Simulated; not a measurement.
# Er4, r2SCAN +U: a self-consistent calculation at fixed positions

Program: an electronic-structure code (development build), plane waves with its own PAW datasets. The cell is a known structure type with other elements put in, at an estimated volume. It was generated, and needn't be a real material.

## Input

Lengths are in Å, energies in eV and positions fractional. Keys for the starting density, mixing and convergence are left out.

```yaml
crystal:
  lattice:
    - [0.0, 6.11475, 0.0]
    - [-1.765177, 3.057375, 5.553205]
    - [1.765177, 3.057375, 5.553205]
  atoms:
    - { symbol: Er, position: [0.208335, 0.125005, 0.124995], spin: 3.0 }
    - { symbol: Er, position: [0.708335, 0.625005, 0.624995], spin: 3.0 }
    - { symbol: Er, position: [0.291665, 0.375005, 0.374995], spin: 3.0 }
    - { symbol: Er, position: [0.791665, 0.875005, 0.874995], spin: 3.0 }
kpoints:
  mp_grid: { grid: [4, 5, 5], shift: [0.0, 0.0, 0.0] }
magnetization:
  spin_polarized: true
scf:
  occupations: { method: fermi_dirac }
hamiltonian:
  pseudopotentials: { kind: paw }
  xc: r2scan
  hubbard:
    projectors: all-electron-ortho-atomic
    sites: [{ species: Er, l: f, u: 6.07, j: 0.97 }]
basis:
  ecutwfc: 500
```

## Result

- Free energy: -48403.5994 eV per cell, -12100.8999 eV per atom (its zero depends on the PAW datasets)
- Energy extrapolated to zero smearing: -48403.5546 eV per cell
- Valence electrons: 88
- k-points at the start of the run: 51 (the crystal's symmetry wasn't imposed)
- Spin: collinear
- Total spin moment of the cell: about 14.8 μB

Electrons near each atom are the smooth valence density's integral over a sphere (radii in Å: Er 1.40). The spheres may overlap, only waves up to 11 Å⁻¹ are summed, and the values aren't ionic charges. The spin moments are the program's own, from other spheres that don't overlap.

| Atom | Electrons | Spin moment, μB |
|---|---|---|
| Er 1 | 19.81 | 3.41 |
| Er 2 | 19.81 | 3.41 |
| Er 3 | 19.81 | 3.41 |
| Er 4 | 19.81 | 3.41 |

Long-wave Fourier components of the smooth valence density, as its integral over the cell times exp(-iG·r), in electrons:

| h k l | d, Å | Re | Im |
|---|---|---|---|
| 1 1 0 | 3.057 | -28.8 | 0.00 |
| 1 0 1 | 3.057 | -28.8 | 0.00 |
| 2 1 1 | 3.057 | -28.8 | 0.00 |
| 0 2 2 | 2.777 | -54.1 | 0.00 |
| 1 2 1 | 2.678 | -45.7 | 0.00 |
| 1 0 -1 | 2.678 | 45.7 | 0.00 |
| 1 -1 0 | 2.678 | 45.7 | 0.00 |
| 1 1 2 | 2.678 | -45.7 | 0.00 |
| 2 0 0 | 2.678 | -45.7 | 0.00 |
| 2 2 2 | 2.678 | 45.7 | 0.00 |
| 1 3 2 | 2.055 | 21.1 | 0.00 |
| 1 -2 -1 | 2.055 | 21.1 | 0.00 |
| 1 -1 -2 | 2.055 | 21.1 | 0.00 |
| 1 2 3 | 2.055 | 21.1 | 0.00 |

This state isn't known to be the ground state. An open f shell has many self-consistent states, and a run often ends in a higher one.
